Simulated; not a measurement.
# NiBi, PBE: a self-consistent calculation at fixed positions

Program: an electronic-structure code (development build), plane waves with its own PAW datasets. The cell is a known structure type with other elements put in, at an estimated volume. It was generated, and needn't be a real material.

## Input

Lengths are in Å, energies in eV and positions fractional. Keys for the starting density, mixing and convergence are left out.

```yaml
crystal:
  lattice:
    - [3.484433, 0.0, 0.0]
    - [0.0, 3.484433, 0.0]
    - [0.0, 0.0, 3.484433]
  atoms:
    - { symbol: Ni, position: [0.0, 0.0, 0.0] }
    - { symbol: Bi, position: [0.5, 0.5, 0.5] }
kpoints:
  mp_grid: { grid: [5, 5, 5], shift: [0.0, 0.0, 0.0] }
magnetization:
  spin_polarized: false
scf:
  occupations: { method: fermi_dirac, width: 0.0108 }
  lower_state_search: "off"
hamiltonian:
  pseudopotentials: { kind: paw }
  xc: pbe
basis:
  ecutwfc: 420
```

## Result

- Free energy: -18235.6434 eV per cell, -9117.8217 eV per atom (its zero depends on the PAW datasets)
- Energy extrapolated to zero smearing: -18235.6420 eV per cell
- Valence electrons: 33
- k-points at the start of the run: 10
- Spin: not polarised

Electrons near each atom are the smooth valence density's integral over a sphere (radii in Å: Ni 1.38, Bi 1.40). The spheres may overlap, only waves up to 11 Å⁻¹ are summed, and the values aren't ionic charges.

| Atom | Electrons |
|---|---|
| Ni 1 | 17.24 |
| Bi 2 | 12.72 |

Long-wave Fourier components of the smooth valence density, as the integral over the cell of the density times exp(-iG·r), in electrons:

| h k l | d, Å | Re | Im |
|---|---|---|---|
| 0 0 1 | 3.484 | 5.44 | 0.00 |
| 0 1 0 | 3.484 | 5.44 | 0.00 |
| 1 0 0 | 3.484 | 5.44 | 0.00 |
| 0 1 1 | 2.464 | 18.4 | 0.00 |
| 0 1 -1 | 2.464 | 18.4 | 0.00 |
| 1 0 1 | 2.464 | 18.4 | 0.00 |
| 1 0 -1 | 2.464 | 18.4 | 0.00 |
| 1 1 0 | 2.464 | 18.4 | 0.00 |
| 1 -1 0 | 2.464 | 18.4 | 0.00 |
| 1 1 1 | 2.012 | 6.11 | 0.00 |
| 1 1 -1 | 2.012 | 6.11 | 0.00 |
| 1 -1 1 | 2.012 | 6.11 | 0.00 |
| 1 -1 -1 | 2.012 | 6.11 | 0.00 |
| 0 0 2 | 1.742 | 12.6 | 0.00 |

This state isn't known to be the ground state. Spin polarisation was switched off, and a magnetic state may lie much lower.
